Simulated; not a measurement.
# Ni2Si2Dy, PBE +U: a self-consistent calculation at fixed positions

Program: an electronic-structure code (development build), plane waves with its own PAW datasets. The cell is a known structure type with other elements put in, then strained and with its atoms displaced. It was generated, and needn't be a real material.

## Input

Lengths are in Å, energies in eV and positions fractional. Keys for the starting density, mixing and convergence are left out.

```yaml
crystal:
  lattice:
    - [0.145166, 4.005565, -0.193498]
    - [3.828903, 0.145166, 0.029757]
    - [1.950357, 2.313869, -4.971872]
  atoms:
    - { symbol: Ni, position: [0.774466, 0.206755, 0.536588] }
    - { symbol: Ni, position: [0.289838, 0.771286, 0.489353] }
    - { symbol: Si, position: [0.39036, 0.435653, 0.246605] }
    - { symbol: Si, position: [0.651554, 0.571469, 0.736464] }
    - { symbol: Dy, position: [0.892154, 0.95293, 0.067694] }
kpoints:
  mp_grid: { grid: [5, 5, 4], shift: [0.5, 0.0, 0.5] }
magnetization:
  spin_polarized: true
scf:
  occupations: { method: fermi_dirac }
hamiltonian:
  pseudopotentials: { kind: paw }
  xc: pbe
  hubbard:
    projectors: all-electron-ortho-atomic
    sites:
      - { species: Dy, l: f, u_eff: 6.26 }
      - { species: Ni, l: d, u_eff: 6.0 }
basis:
  ecutwfc: 420
```

## Result

- Free energy: -23552.2619 eV per cell, -4710.4524 eV per atom (its zero depends on the PAW datasets)
- Energy extrapolated to zero smearing: -23552.2137 eV per cell
- Valence electrons: 64
- k-points at the start of the run: 50
- Spin: collinear
- Total spin moment of the cell: about 5.2 μB

Electrons near each atom are the smooth valence density's integral over a sphere (radii in Å: Ni 1.38, Si 1.40, Dy 1.40). The spheres may overlap, only waves up to 11 Å⁻¹ are summed, and the values aren't ionic charges. The spin moments are the program's own, from other spheres that don't overlap.

| Atom | Electrons | Spin moment, μB |
|---|---|---|
| Ni 1 | 18.23 | 0.02 |
| Ni 2 | 18.26 | 0.03 |
| Si 3 | 3.92 | 0.00 |
| Si 4 | 3.89 | 0.00 |
| Dy 5 | 17.95 | 5.00 |

Long-wave Fourier components of the smooth valence density, as its integral over the cell times exp(-iG·r), in electrons:

| h k l | d, Å | Re | Im |
|---|---|---|---|
| 0 0 1 | 4.872 | -17.1 | -4.14 |
| 1 0 1 | 3.820 | 8.57 | 4.75 |
| 0 1 0 | 3.582 | 16.4 | 4.55 |
| 1 0 0 | 3.567 | 7.25 | 9.41 |
| 0 1 1 | 3.532 | 11.0 | -1.78 |
| 1 1 1 | 2.867 | -14.1 | 11.8 |
| 1 -1 0 | 2.659 | -12.8 | 10.9 |
| 1 0 2 | 2.647 | 18.1 | -4.23 |
| 1 1 2 | 2.532 | 34.2 | -5.96 |
| 0 1 -1 | 2.500 | 0.01 | 5.73 |
| 0 1 2 | 2.450 | 7.47 | -5.24 |
| 0 0 2 | 2.436 | 28.9 | -11.8 |
| 1 -1 1 | 2.416 | 32.4 | -8.51 |
| 1 1 0 | 2.414 | 29.4 | 5.35 |

This state isn't known to be the ground state. An open f shell has many self-consistent states, and a run often ends in a higher one.
